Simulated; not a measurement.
# Ag3Y3Mg3, PBEsol: a self-consistent calculation at fixed positions

Program: an electronic-structure code (development build), plane waves with its own PAW datasets. The cell is a known structure type with other elements put in, at an estimated volume. It was generated, and needn't be a real material.

## Input

Lengths are in Å, energies in eV and positions fractional. Keys for the starting density, mixing and convergence are left out.

```yaml
crystal:
  lattice:
    - [3.562915, 6.171149, 0.0]
    - [-3.562915, 6.171149, 0.0]
    - [0.0, 0.0, 4.366173]
  atoms:
    - { symbol: Ag, position: [0.3333, 0.3334, 0.5] }
    - { symbol: Ag, position: [0.6667, 0.6666, 0.5] }
    - { symbol: "Y", position: [0.5712, 0.4288, 0.0] }
    - { symbol: "Y", position: [0.4288, 0.0, 0.0] }
    - { symbol: "Y", position: [0.0, 0.5712, 0.0] }
    - { symbol: Ag, position: [0.0, 0.0, 0.0] }
    - { symbol: Mg, position: [0.2442, 0.7558, 0.5] }
    - { symbol: Mg, position: [0.7558, 0.0, 0.5] }
    - { symbol: Mg, position: [0.0, 0.2442, 0.5] }
kpoints:
  mp_grid: { grid: [3, 3, 4], shift: [0.0, 0.0, 0.5] }
magnetization:
  spin_polarized: false
scf:
  occupations: { method: fermi_dirac }
  lower_state_search: "off"
hamiltonian:
  pseudopotentials: { kind: paw }
  xc: pbesol
basis:
  ecutwfc: 420
```

## Result

- Free energy: -39690.4871 eV per cell, -4410.0541 eV per atom (its zero depends on the PAW datasets)
- Energy extrapolated to zero smearing: -39690.3197 eV per cell
- Valence electrons: 120
- k-points at the start of the run: 8
- Spin: not polarised

Electrons near each atom are the smooth valence density's integral over a sphere (radii in Å: Ag 1.40, Y 1.40, Mg 1.40). The spheres may overlap, only waves up to 11 Å⁻¹ are summed, and the values aren't ionic charges.

| Atom | Electrons |
|---|---|
| Ag 1 | 18.26 |
| Ag 2 | 18.26 |
| Y 3 | 8.87 |
| Y 4 | 8.87 |
| Y 5 | 8.87 |
| Ag 6 | 18.21 |
| Mg 7 | 9.12 |
| Mg 8 | 9.12 |
| Mg 9 | 9.12 |

Long-wave Fourier components of the smooth valence density, as its integral over the cell times exp(-iG·r), in electrons:

| h k l | d, Å | Re | Im |
|---|---|---|---|
| 0 1 0 | 6.171 | 2.49 | 0.00 |
| 1 0 0 | 6.171 | 2.51 | 0.00 |
| 1 1 0 | 6.171 | 2.51 | 0.00 |
| 0 0 1 | 4.366 | -18.0 | 0.00 |
| 0 1 1 | 3.564 | 15.0 | 0.00 |
| 0 1 -1 | 3.564 | 15.0 | 0.00 |
| 1 0 1 | 3.564 | 15.0 | 0.00 |
| 1 0 -1 | 3.564 | 15.0 | 0.00 |
| 1 1 1 | 3.564 | 15.0 | 0.00 |
| 1 1 -1 | 3.564 | 15.0 | 0.00 |
| 1 2 0 | 3.563 | 27.8 | 4.50 |
| 1 -1 0 | 3.563 | 27.8 | 4.50 |
| 2 1 0 | 3.563 | 27.8 | -4.50 |
| 0 2 0 | 3.086 | 4.95 | 0.00 |

This state isn't known to be the ground state.
